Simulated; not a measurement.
# ORh2, r2SCAN: a self-consistent calculation at fixed positions

Program: an electronic-structure code (development build), plane waves with its own PAW datasets. The cell is a known structure type with other elements put in, at an estimated volume. It was generated, and needn't be a real material.

## Input

Lengths are in Å, energies in eV and positions fractional. Keys for the starting density, mixing and convergence are left out.

```yaml
crystal:
  lattice:
    - [0.0, 2.35061748, 2.35061748]
    - [2.35061748, 0.0, 2.35061748]
    - [2.35061748, 2.35061748, 0.0]
  atoms:
    - { symbol: O, position: [0.0, 0.0, 0.0] }
    - { symbol: Rh, position: [0.25, 0.25, 0.25] }
    - { symbol: Rh, position: [0.75, 0.75, 0.75] }
kpoints:
  mp_grid: { grid: [7, 7, 7], shift: [0.0, 0.0, 0.0] }
magnetization:
  spin_polarized: false
scf:
  occupations: { method: fermi_dirac, width: 0.0668 }
  lower_state_search: "off"
hamiltonian:
  pseudopotentials: { kind: paw }
  xc: r2scan
basis:
  ecutwfc: 500
```

## Result

- Free energy: -13389.6943 eV per cell, -4463.2314 eV per atom (its zero depends on the PAW datasets)
- Energy extrapolated to zero smearing: -13389.6813 eV per cell
- Valence electrons: 40
- k-points at the start of the run: 20
- Spin: not polarised

Electrons near each atom are the smooth valence density's integral over a sphere (radii in Å: O 0.95, Rh 1.40). The spheres may overlap, only waves up to 11 Å⁻¹ are summed, and the values aren't ionic charges.

| Atom | Electrons |
|---|---|
| O 1 | 6.05 |
| Rh 2 | 17.77 |
| Rh 3 | 17.77 |

Long-wave Fourier components of the smooth valence density, as its integral over the cell times exp(-iG·r), in electrons:

| h k l | d, Å | Re | Im |
|---|---|---|---|
| 0 1 0 | 2.714 | 4.00 | 0.00 |
| 1 0 0 | 2.714 | 4.00 | 0.00 |
| 0 0 1 | 2.714 | 4.00 | 0.00 |
| 1 1 1 | 2.714 | 4.00 | 0.00 |
| 0 1 1 | 2.351 | -13.2 | 0.00 |
| 1 0 1 | 2.351 | -13.2 | 0.00 |
| 1 1 0 | 2.351 | -13.2 | 0.00 |
| 1 -1 0 | 1.662 | 11.9 | 0.00 |
| 0 1 -1 | 1.662 | 11.9 | 0.00 |
| 1 0 -1 | 1.662 | 11.9 | 0.00 |
| 1 1 2 | 1.662 | 11.9 | 0.00 |
| 1 2 1 | 1.662 | 11.9 | 0.00 |
| 2 1 1 | 1.662 | 11.9 | 0.00 |
| 0 2 1 | 1.417 | 1.64 | 0.00 |

This state isn't known to be the ground state.
